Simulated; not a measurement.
# Be10Au2, r2SCAN: a self-consistent calculation at fixed positions

Program: an electronic-structure code (development build), plane waves with its own PAW datasets. The cell is strained, with displaced atoms. It was generated, and needn't be a real material.

## Input

Lengths are in Å, energies in eV and positions fractional. Keys for the starting density, mixing and convergence are left out.

```yaml
crystal:
  lattice:
    - [-3.030035, 6.038166, 3.022488]
    - [2.986205, -0.005636, 2.98993]
    - [2.989686, 3.003467, -0.009116]
  atoms:
    - { symbol: Be, position: [0.31422, 0.952142, 0.614759] }
    - { symbol: Be, position: [0.814628, 0.45546, 0.607957] }
    - { symbol: Be, position: [0.054782, 0.73116, 0.60471] }
    - { symbol: Be, position: [0.553815, 0.195532, 0.629833] }
    - { symbol: Be, position: [0.315908, 0.926386, 0.131711] }
    - { symbol: Be, position: [0.813428, 0.435649, 0.126983] }
    - { symbol: Be, position: [0.3085, 0.435255, 0.640902] }
    - { symbol: Be, position: [0.808208, 0.932232, 0.613075] }
    - { symbol: Au, position: [0.994326, 0.993543, 0.004632] }
    - { symbol: Au, position: [0.502329, 0.499987, 0.993886] }
    - { symbol: Be, position: [0.12568, 0.371644, 0.250522] }
    - { symbol: Be, position: [0.635628, 0.871605, 0.240606] }
kpoints:
  mp_grid: { grid: [3, 5, 5], shift: [0.5, 0.5, 0.0] }
magnetization:
  spin_polarized: false
scf:
  occupations: { method: gaussian, width: 0.0617 }
  lower_state_search: "off"
hamiltonian:
  pseudopotentials: { kind: paw }
  xc: r2scan
basis:
  ecutwfc: 500
```

## Result

- Free energy: -27261.0643 eV per cell, -2271.7554 eV per atom (its zero depends on the PAW datasets)
- Energy extrapolated to zero smearing: -27261.0626 eV per cell
- Valence electrons: 58
- k-points at the start of the run: 38
- Spin: not polarised

Electrons near each atom are the smooth valence density's integral over a sphere (radii in Å: Be 1.31, Au 1.40). The spheres may overlap, only waves up to 11 Å⁻¹ are summed, and the values aren't ionic charges.

| Atom | Electrons |
|---|---|
| Be 1 | 2.53 |
| Be 2 | 2.59 |
| Be 3 | 2.57 |
| Be 4 | 2.55 |
| Be 5 | 2.53 |
| Be 6 | 2.55 |
| Be 7 | 2.50 |
| Be 8 | 2.62 |
| Au 9 | 18.28 |
| Au 10 | 18.26 |
| Be 11 | 1.95 |
| Be 12 | 1.99 |

Long-wave Fourier components of the smooth valence density, as its integral over the cell times exp(-iG·r), in electrons:

| h k l | d, Å | Re | Im |
|---|---|---|---|
| 1 0 0 | 6.978 | 0.04 | 0.94 |
| 1 0 1 | 3.625 | -0.07 | -0.46 |
| 0 1 0 | 3.613 | 0.17 | 0.68 |
| 0 1 1 | 3.605 | -0.07 | -0.42 |
| 2 0 0 | 3.489 | 23.7 | 1.64 |
| 0 0 1 | 3.470 | 23.5 | 0.85 |
| 1 -1 0 | 3.464 | 24.1 | -1.48 |
| 1 1 1 | 3.455 | 23.6 | 0.00 |
| 2 0 1 | 3.013 | 22.3 | 0.64 |
| 1 1 0 | 3.002 | 22.2 | 0.73 |
| 1 -1 -1 | 2.999 | 22.0 | -0.26 |
| 1 0 -1 | 2.762 | -0.19 | 1.36 |
| 2 -1 0 | 2.761 | 0.09 | 0.64 |
| 2 1 1 | 2.756 | 0.01 | 0.90 |

This state isn't known to be the ground state.
